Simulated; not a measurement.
# Li2O3V, PBE: a self-consistent calculation at fixed positions

Program: an electronic-structure code (development build), plane waves with its own PAW datasets. The cell is a crystal's, with a point defect. It was generated, and needn't be a real material.

## Input

Lengths are in Å, energies in eV and positions fractional. Keys for the starting density, mixing and convergence are left out.

```yaml
crystal:
  lattice:
    - [0.077944, 3.98532, -0.047052]
    - [4.221572, -1.908872, 0.062992]
    - [-0.02881, 0.036923, -3.264588]
  atoms:
    - { symbol: Li, position: [0.685222, 0.333393, 0.467608] }
    - { symbol: Li, position: [0.332957, 0.687672, 0.496498] }
    - { symbol: O, position: [0.489518, 0.998068, 0.014469] }
    - { symbol: O, position: [0.826572, 0.714532, 0.50336] }
    - { symbol: O, position: [0.172817, 0.303036, 0.495281] }
    - { symbol: V, position: [0.070621, 0.984999, 0.028178], spin: 2.0 }
kpoints:
  mp_grid: { grid: [5, 4, 6], shift: [0.0, 0.0, 0.0] }
magnetization:
  spin_polarized: true
scf:
  occupations: { method: fermi_dirac }
hamiltonian:
  pseudopotentials: { kind: paw }
  xc: pbe
basis:
  ecutwfc: 420
```

## Result

- Free energy: -5028.6140 eV per cell, -838.1023 eV per atom (its zero depends on the PAW datasets)
- Energy extrapolated to zero smearing: -5028.6059 eV per cell
- Valence electrons: 37
- k-points at the start of the run: 62
- Spin: collinear
- Total spin moment of the cell: about 1.0 μB

Electrons near each atom are the smooth valence density's integral over a sphere (radii in Å: Li 1.40, O 0.95, V 1.40). The spheres may overlap, only waves up to 11 Å⁻¹ are summed, and the values aren't ionic charges. The spin moments are the program's own, from other spheres that don't overlap.

| Atom | Electrons | Spin moment, μB |
|---|---|---|
| Li 1 | 4.55 | 0.00 |
| Li 2 | 4.65 | 0.00 |
| O 3 | 5.80 | -0.04 |
| O 4 | 5.73 | -0.01 |
| O 5 | 5.70 | -0.02 |
| V 6 | 13.27 | 0.68 |

Long-wave Fourier components of the smooth valence density, as its integral over the cell times exp(-iG·r), in electrons:

| h k l | d, Å | Re | Im |
|---|---|---|---|
| 0 1 0 | 4.258 | 10.2 | 1.28 |
| 1 0 0 | 3.663 | 6.25 | -4.27 |
| 1 -1 0 | 3.554 | 7.67 | -4.59 |
| 0 0 1 | 3.264 | -0.37 | -2.47 |
| 0 1 -1 | 2.614 | 15.5 | 1.93 |
| 0 1 1 | 2.567 | 14.5 | -0.96 |
| 1 0 1 | 2.454 | -0.14 | -4.00 |
| 1 -1 1 | 2.439 | -2.20 | -4.62 |
| 1 0 -1 | 2.420 | 0.78 | -2.70 |
| 1 -1 -1 | 2.370 | -0.58 | -3.52 |
| 1 1 0 | 2.356 | -1.30 | -2.67 |
| 1 -2 0 | 2.269 | -1.22 | -4.50 |
| 0 2 0 | 2.129 | 1.86 | 2.10 |
| 2 -1 0 | 1.991 | 14.8 | -4.17 |

This state isn't known to be the ground state.
